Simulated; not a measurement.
# Zn2Cr4F8, a composed functional: a self-consistent calculation at fixed positions

Program: an electronic-structure code (development build), plane waves with its own PAW datasets. The cell is a known structure type with other elements put in, at an estimated volume. It was generated, and needn't be a real material.

## Input

Lengths are in Å, energies in eV and positions fractional. Keys for the starting density, mixing and convergence are left out.

```yaml
crystal:
  lattice:
    - [0.0, 4.35253131, 4.35253131]
    - [4.35253131, 0.0, 4.35253131]
    - [4.35253131, 4.35253131, 0.0]
  atoms:
    - { symbol: Zn, position: [0.125, 0.125, 0.125] }
    - { symbol: Zn, position: [0.875, 0.875, 0.875] }
    - { symbol: Cr, position: [0.5, 0.5, 0.5] }
    - { symbol: Cr, position: [0.0, 0.5, 0.5] }
    - { symbol: Cr, position: [0.5, 0.5, 0.0] }
    - { symbol: Cr, position: [0.5, 0.0, 0.5] }
    - { symbol: F, position: [0.2613, 0.2613, 0.2613] }
    - { symbol: F, position: [0.2839, 0.7387, 0.7387] }
    - { symbol: F, position: [0.2613, 0.2613, 0.7161] }
    - { symbol: F, position: [0.7387, 0.2839, 0.7387] }
    - { symbol: F, position: [0.7161, 0.2613, 0.2613] }
    - { symbol: F, position: [0.7387, 0.7387, 0.7387] }
    - { symbol: F, position: [0.2613, 0.7161, 0.2613] }
    - { symbol: F, position: [0.7387, 0.7387, 0.2839] }
kpoints:
  mp_grid: { grid: [4, 4, 4], shift: [0.0, 0.0, 0.0] }
magnetization:
  spin_polarized: false
scf:
  occupations: { method: fermi_dirac }
  lower_state_search: "off"
hamiltonian:
  pseudopotentials: { kind: paw }
  xc: { exchange: { b88: 0.49, slater: 0.51 }, correlation: pbe }
basis:
  ecutwfc: 420
```

## Result

- Free energy: -26263.0195 eV per cell, -1875.9300 eV per atom (its zero depends on the PAW datasets)
- Energy extrapolated to zero smearing: -26262.6540 eV per cell
- Valence electrons: 136
- k-points at the start of the run: 8
- Spin: not polarised

Electrons near each atom are the smooth valence density's integral over a sphere (radii in Å: Zn 1.40, Cr 1.40, F 0.96). The spheres may overlap, only waves up to 11 Å⁻¹ are summed, and the values aren't ionic charges.

| Atom | Electrons |
|---|---|
| Zn 1 | 11.37 |
| Zn 2 | 11.37 |
| Cr 3 | 13.53 |
| Cr 4 | 13.53 |
| Cr 5 | 13.53 |
| Cr 6 | 13.53 |
| F 7 | 6.72 |
| F 8 | 6.72 |
| F 9 | 6.72 |
| F 10 | 6.72 |
| F 11 | 6.72 |
| F 12 | 6.72 |
| F 13 | 6.72 |
| F 14 | 6.72 |

Long-wave Fourier components of the smooth valence density, as its integral over the cell times exp(-iG·r), in electrons:

| h k l | d, Å | Re | Im |
|---|---|---|---|
| 0 0 1 | 5.026 | -14.5 | 0.00 |
| 0 1 0 | 5.026 | -14.5 | 0.00 |
| 1 0 0 | 5.026 | -14.5 | 0.00 |
| 1 1 1 | 5.026 | 14.5 | 0.00 |
| 0 1 -1 | 3.078 | 17.9 | 0.00 |
| 1 0 -1 | 3.078 | 17.9 | 0.00 |
| 1 1 2 | 3.078 | -17.9 | 0.00 |
| 1 -1 0 | 3.078 | 17.9 | 0.00 |
| 1 2 1 | 3.078 | -17.9 | 0.00 |
| 2 1 1 | 3.078 | -17.9 | 0.00 |
| 0 1 2 | 2.625 | -26.6 | 0.00 |
| 0 2 1 | 2.625 | -26.6 | 0.00 |
| 1 0 2 | 2.625 | -26.6 | 0.00 |
| 1 1 -1 | 2.625 | 26.6 | 0.00 |

This state isn't known to be the ground state.
